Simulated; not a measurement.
# I2O8Zn2H2, r2SCAN: a self-consistent calculation at fixed positions

Program: an electronic-structure code (development build), plane waves with its own PAW datasets. The cell is a crystal's, with a point defect. It was generated, and needn't be a real material.

## Input

Lengths are in Å, energies in eV and positions fractional. Keys for the starting density, mixing and convergence are left out.

```yaml
crystal:
  lattice:
    - [4.649266, -0.101858, -0.024601]
    - [2.447028, -5.608473, -0.028516]
    - [0.03539, -0.018313, -6.745049]
  atoms:
    - { symbol: I, position: [0.769133, 0.38798, 0.640998] }
    - { symbol: O, position: [0.15739, 0.607282, 0.143051] }
    - { symbol: Zn, position: [0.462196, 0.002917, 0.899681] }
    - { symbol: Zn, position: [0.478017, 0.995548, 0.397589] }
    - { symbol: O, position: [0.70405, 0.11352, 0.643354] }
    - { symbol: O, position: [0.818054, 0.886979, 0.140607] }
    - { symbol: O, position: [0.043659, 0.312387, 0.427041] }
    - { symbol: O, position: [0.361002, 0.686133, 0.931054] }
    - { symbol: O, position: [0.571438, 0.316601, 0.428657] }
    - { symbol: I, position: [0.895359, 0.677344, 0.926631] }
    - { symbol: O, position: [0.211852, 0.177906, 0.145378] }
    - { symbol: O, position: [0.387598, 0.820661, 0.641088] }
    - { symbol: H, position: [0.029872, 0.327791, 0.134541] }
    - { symbol: H, position: [0.364999, 0.671028, 0.64131] }
kpoints:
  mp_grid: { grid: [4, 3, 3], shift: [0.0, 0.0, 0.0] }
magnetization:
  spin_polarized: false
scf:
  occupations: { method: fermi_dirac, width: 0.0111 }
  lower_state_search: "off"
hamiltonian:
  pseudopotentials: { kind: paw }
  xc: r2scan
basis:
  ecutwfc: 500
```

## Result

- Free energy: -26258.9156 eV per cell, -1875.6368 eV per atom (its zero depends on the PAW datasets)
- Energy extrapolated to zero smearing: -26258.9121 eV per cell
- Valence electrons: 108
- k-points at the start of the run: 19
- Spin: not polarised

Electrons near each atom are the smooth valence density's integral over a sphere (radii in Å: I 1.40, O 0.95, Zn 1.40, H 0.66). The spheres may overlap, only waves up to 11 Å⁻¹ are summed, and the values aren't ionic charges.

| Atom | Electrons |
|---|---|
| I 1 | 16.08 |
| O 2 | 5.60 |
| Zn 3 | 11.68 |
| Zn 4 | 11.10 |
| O 5 | 5.74 |
| O 6 | 5.69 |
| O 7 | 5.70 |
| O 8 | 5.54 |
| O 9 | 5.68 |
| I 10 | 16.01 |
| O 11 | 5.84 |
| O 12 | 5.84 |
| H 13 | 1.10 |
| H 14 | 1.11 |

Long-wave Fourier components of the smooth valence density, as its integral over the cell times exp(-iG·r), in electrons:

| h k l | d, Å | Re | Im |
|---|---|---|---|
| 0 0 1 | 6.745 | 2.50 | 10.8 |
| 0 1 0 | 5.553 | 5.74 | 1.88 |
| 1 1 0 | 4.354 | -19.1 | -5.20 |
| 0 1 1 | 4.298 | -4.87 | 21.6 |
| 0 1 -1 | 4.276 | 6.11 | 33.3 |
| 1 0 0 | 4.221 | -9.63 | 9.44 |
| 1 1 1 | 3.678 | -4.76 | 22.5 |
| 1 1 -1 | 3.639 | -25.7 | 4.34 |
| 1 0 1 | 3.590 | -2.40 | -14.3 |
| 1 0 -1 | 3.566 | 25.5 | -3.24 |
| 0 0 2 | 3.372 | 13.0 | 1.91 |
| 1 2 0 | 2.959 | -29.6 | -3.22 |
| 0 1 2 | 2.889 | -8.14 | 12.6 |
| 0 1 -2 | 2.876 | 6.43 | -5.17 |

This state isn't known to be the ground state.
